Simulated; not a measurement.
# Dy2Ga8, PBE: a self-consistent calculation at fixed positions

Program: an electronic-structure code (development build), plane waves with its own PAW datasets. The cell is a known structure type with other elements put in, at an estimated volume. It was generated, and needn't be a real material.

## Input

Lengths are in Å, energies in eV and positions fractional. Keys for the starting density, mixing and convergence are left out.

```yaml
crystal:
  lattice:
    - [6.26725476, 0.0, 0.0]
    - [0.0, 6.24741744, 0.0]
    - [3.02732179, 0.0, -5.45020029]
  atoms:
    - { symbol: Dy, position: [0.0, 0.0, 0.0], spin: 5.0 }
    - { symbol: Dy, position: [0.5, 0.5, 0.0], spin: -5.0 }
    - { symbol: Ga, position: [0.1007, 0.5, 0.7692] }
    - { symbol: Ga, position: [0.6007, 0.0, 0.7692] }
    - { symbol: Ga, position: [0.3993, 0.0, 0.2308] }
    - { symbol: Ga, position: [0.8993, 0.5, 0.2308] }
    - { symbol: Ga, position: [0.0, 0.2378, 0.5] }
    - { symbol: Ga, position: [0.5, 0.7378, 0.5] }
    - { symbol: Ga, position: [0.0, 0.7622, 0.5] }
    - { symbol: Ga, position: [0.5, 0.2622, 0.5] }
kpoints:
  mp_grid: { grid: [4, 3, 4], shift: [0.0, 0.0, 0.0] }
magnetization:
  spin_polarized: true
scf:
  occupations: { method: gaussian, width: 0.0221 }
hamiltonian:
  pseudopotentials: { kind: paw }
  xc: pbe
basis:
  ecutwfc: 420
```

## Result

- Free energy: -51478.6336 eV per cell, -5147.8634 eV per atom (its zero depends on the PAW datasets)
- Energy extrapolated to zero smearing: -51478.6313 eV per cell
- Valence electrons: 144
- k-points at the start of the run: 26 (the crystal's symmetry wasn't imposed)
- Spin: collinear
- Total spin moment of the cell: about 0.0 μB

Electrons near each atom are the smooth valence density's integral over a sphere (radii in Å: Dy 1.40, Ga 1.40). The spheres may overlap, only waves up to 11 Å⁻¹ are summed, and the values aren't ionic charges. The spin moments are the program's own, from other spheres that don't overlap.

| Atom | Electrons | Spin moment, μB |
|---|---|---|
| Dy 1 | 17.70 | 4.44 |
| Dy 2 | 17.70 | -4.45 |
| Ga 3 | 12.10 | 0.00 |
| Ga 4 | 12.10 | 0.00 |
| Ga 5 | 12.10 | 0.00 |
| Ga 6 | 12.10 | 0.00 |
| Ga 7 | 12.01 | 0.00 |
| Ga 8 | 12.01 | 0.00 |
| Ga 9 | 12.01 | 0.00 |
| Ga 10 | 12.01 | 0.00 |

Long-wave Fourier components of the smooth valence density, as its integral over the cell times exp(-iG·r), in electrons:

| h k l | d, Å | Re | Im |
|---|---|---|---|
| 0 0 1 | 5.450 | -6.51 | 0.00 |
| 1 1 0 | 4.119 | -0.51 | 0.00 |
| 1 -1 0 | 4.119 | -0.51 | 0.00 |
| 1 1 1 | 4.080 | -1.80 | 0.00 |
| 1 -1 1 | 4.080 | -1.81 | 0.00 |
| 2 0 1 | 3.133 | 25.2 | 0.00 |
| 0 2 0 | 3.124 | 26.2 | 0.00 |
| 1 1 -1 | 2.827 | 38.7 | 0.00 |
| 1 -1 -1 | 2.827 | 38.7 | 0.00 |
| 1 1 2 | 2.789 | 49.0 | 0.00 |
| 1 -1 2 | 2.789 | 49.0 | 0.00 |
| 2 0 0 | 2.739 | 68.5 | 0.00 |
| 0 0 2 | 2.725 | 24.3 | 0.00 |
| 0 2 1 | 2.710 | 61.4 | 0.00 |

This state isn't known to be the ground state. An open f shell has many self-consistent states, and a run often ends in a higher one.
